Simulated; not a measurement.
# Gd2Bi4O8I2, PBE +U: a self-consistent calculation at fixed positions

Program: an electronic-structure code (development build), plane waves with its own PAW datasets. The cell is strained, with displaced atoms. It was generated, and needn't be a real material.

## Input

Lengths are in Å, energies in eV and positions fractional. Keys for the starting density, mixing and convergence are left out.

```yaml
crystal:
  lattice:
    - [7.873553, -0.049947, -0.023088]
    - [-0.024973, 4.074266, -0.030701]
    - [3.908612, -0.099878, 9.663398]
  atoms:
    - { symbol: Gd, position: [0.990255, 0.956562, 0.979489], spin: 7.0 }
    - { symbol: Gd, position: [0.517433, 0.058001, 0.975659], spin: -7.0 }
    - { symbol: Bi, position: [0.440136, 0.520476, 0.721194] }
    - { symbol: Bi, position: [0.894535, 0.520126, 0.73006] }
    - { symbol: Bi, position: [0.110329, 0.571749, 0.285592] }
    - { symbol: Bi, position: [0.57791, 0.470607, 0.288777] }
    - { symbol: O, position: [0.344102, 0.007885, 0.869833] }
    - { symbol: O, position: [0.85859, 0.014958, 0.817772] }
    - { symbol: O, position: [0.050387, 0.531654, 0.855255] }
    - { symbol: O, position: [0.53169, 0.466856, 0.864213] }
    - { symbol: O, position: [0.197357, 0.922052, 0.151216] }
    - { symbol: O, position: [0.662667, 0.997666, 0.155307] }
    - { symbol: O, position: [0.428736, 0.556475, 0.130825] }
    - { symbol: O, position: [0.926838, 0.518495, 0.143361] }
    - { symbol: I, position: [0.243028, 0.908608, 0.501019] }
    - { symbol: I, position: [0.723619, 0.004096, 0.49201] }
kpoints:
  mp_grid: { grid: [3, 5, 2], shift: [0.0, 0.5, 0.5] }
magnetization:
  spin_polarized: true
scf:
  occupations: { method: fermi_dirac }
hamiltonian:
  pseudopotentials: { kind: paw }
  xc: pbe
  hubbard:
    sites: [{ species: Gd, l: f, u_eff: 2.17 }]
    projectors: all-electron-ortho-atomic
basis:
  ecutwfc: 420
```

## Result

- Free energy: -87819.1229 eV per cell, -5488.6952 eV per atom (its zero depends on the PAW datasets)
- Energy extrapolated to zero smearing: -87819.1157 eV per cell
- Valence electrons: 178
- k-points at the start of the run: 15
- Spin: collinear
- Total spin moment of the cell: about 0.0 μB

Electrons near each atom are the smooth valence density's integral over a sphere (radii in Å: Gd 1.40, Bi 1.40, O 0.95, I 1.40). The spheres may overlap, only waves up to 11 Å⁻¹ are summed, and the values aren't ionic charges. The spin moments are the program's own, from other spheres that don't overlap.

| Atom | Electrons | Spin moment, μB |
|---|---|---|
| Gd 1 | 15.72 | 6.73 |
| Gd 2 | 15.98 | -6.67 |
| Bi 3 | 12.88 | 0.00 |
| Bi 4 | 12.80 | 0.00 |
| Bi 5 | 12.84 | 0.00 |
| Bi 6 | 12.57 | 0.00 |
| O 7 | 5.66 | 0.00 |
| O 8 | 5.71 | 0.00 |
| O 9 | 5.71 | -0.01 |
| O 10 | 5.85 | 0.00 |
| O 11 | 5.65 | 0.00 |
| O 12 | 5.56 | 0.00 |
| O 13 | 5.55 | 0.01 |
| O 14 | 5.52 | -0.01 |
| I 15 | 15.15 | 0.00 |
| I 16 | 15.12 | 0.00 |

Long-wave Fourier components of the smooth valence density, as its integral over the cell times exp(-iG·r), in electrons:

| h k l | d, Å | Re | Im |
|---|---|---|---|
| 0 0 1 | 9.674 | 19.0 | 4.35 |
| 1 0 0 | 7.308 | -6.01 | 2.03 |
| 1 0 1 | 7.277 | -3.67 | 1.97 |
| 1 0 -1 | 5.004 | 5.56 | -0.59 |
| 1 0 2 | 4.974 | -2.10 | -1.56 |
| 0 0 2 | 4.837 | 1.26 | 11.3 |
| 0 1 0 | 4.074 | 8.47 | 14.6 |
| 2 0 1 | 3.937 | 11.6 | 19.9 |
| 0 1 -1 | 3.775 | 2.21 | -7.41 |
| 0 1 1 | 3.734 | 11.1 | -3.75 |
| 2 0 0 | 3.654 | 22.8 | -2.47 |
| 2 0 2 | 3.639 | -3.83 | 4.83 |
| 1 -1 1 | 3.581 | 5.56 | -1.10 |
| 1 -1 0 | 3.567 | -12.5 | -10.9 |

This state isn't known to be the ground state.
